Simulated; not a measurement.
# CeRu2Si2, HSE06: a self-consistent calculation at fixed positions

Program: an electronic-structure code (development build), plane waves with its own PAW datasets. The cell is a known structure type with other elements put in, at an estimated volume. It was generated, and needn't be a real material.

## Input

Lengths are in Å, energies in eV and positions fractional. Keys for the starting density, mixing and convergence are left out.

```yaml
crystal:
  lattice:
    - [0.0, 4.033719, 0.0]
    - [4.033719, 0.0, 0.0]
    - [2.01686, 2.01686, -5.017038]
  atoms:
    - { symbol: Ce, position: [0.0, 0.0, 0.0] }
    - { symbol: Ru, position: [0.75, 0.25, 0.5] }
    - { symbol: Ru, position: [0.25, 0.75, 0.5] }
    - { symbol: Si, position: [0.3758, 0.3758, 0.2484] }
    - { symbol: Si, position: [0.6242, 0.6242, 0.7516] }
kpoints:
  mp_grid: { grid: [3, 3, 2], shift: [0, 0, 0] }
magnetization:
  spin_polarized: false
scf:
  occupations: { method: fermi_dirac, width: 0.0157 }
hamiltonian:
  pseudopotentials: { kind: paw }
  xc: hse06
basis:
  ecutwfc: 420
```

## Result

The hybrid ran on the mesh above. Its free energy and density were then corrected to a 5×5×4 mesh, by adding the change that a PBE run showed between the two meshes.

- Free energy: -19616.4903 eV per cell, -3923.2981 eV per atom (its zero depends on the PAW datasets)
- Valence electrons: 52
- k-points at the start of the run: 8
- Spin: not polarised

Electrons near each atom are the smooth valence density's integral over a sphere (radii in Å: Ce 1.40, Ru 1.40, Si 1.40). The spheres may overlap, only waves up to 11 Å⁻¹ are summed, and the values aren't ionic charges.

| Atom | Electrons |
|---|---|
| Ce 1 | 9.23 |
| Ru 2 | 15.56 |
| Ru 3 | 15.56 |
| Si 4 | 4.03 |
| Si 5 | 4.03 |

Long-wave Fourier components of the smooth valence density, as its integral over the cell times exp(-iG·r), in electrons:

| h k l | d, Å | Re | Im |
|---|---|---|---|
| 0 0 1 | 5.017 | -18.4 | 0.00 |
| 0 1 0 | 3.743 | 3.65 | 0.00 |
| 0 1 1 | 3.743 | 3.65 | 0.00 |
| 1 0 0 | 3.743 | 3.65 | 0.00 |
| 1 0 1 | 3.743 | 3.65 | 0.00 |
| 1 1 1 | 2.852 | -12.6 | 0.00 |
| 1 -1 0 | 2.852 | -12.6 | 0.00 |
| 0 1 2 | 2.575 | 4.09 | 0.00 |
| 0 1 -1 | 2.575 | 4.09 | 0.00 |
| 1 0 2 | 2.575 | 4.09 | 0.00 |
| 1 0 -1 | 2.575 | 4.09 | 0.00 |
| 0 0 2 | 2.509 | 17.7 | 0.00 |
| 1 1 2 | 2.480 | 18.6 | 0.00 |
| 1 -1 1 | 2.480 | 18.6 | 0.00 |

This state isn't known to be the ground state.
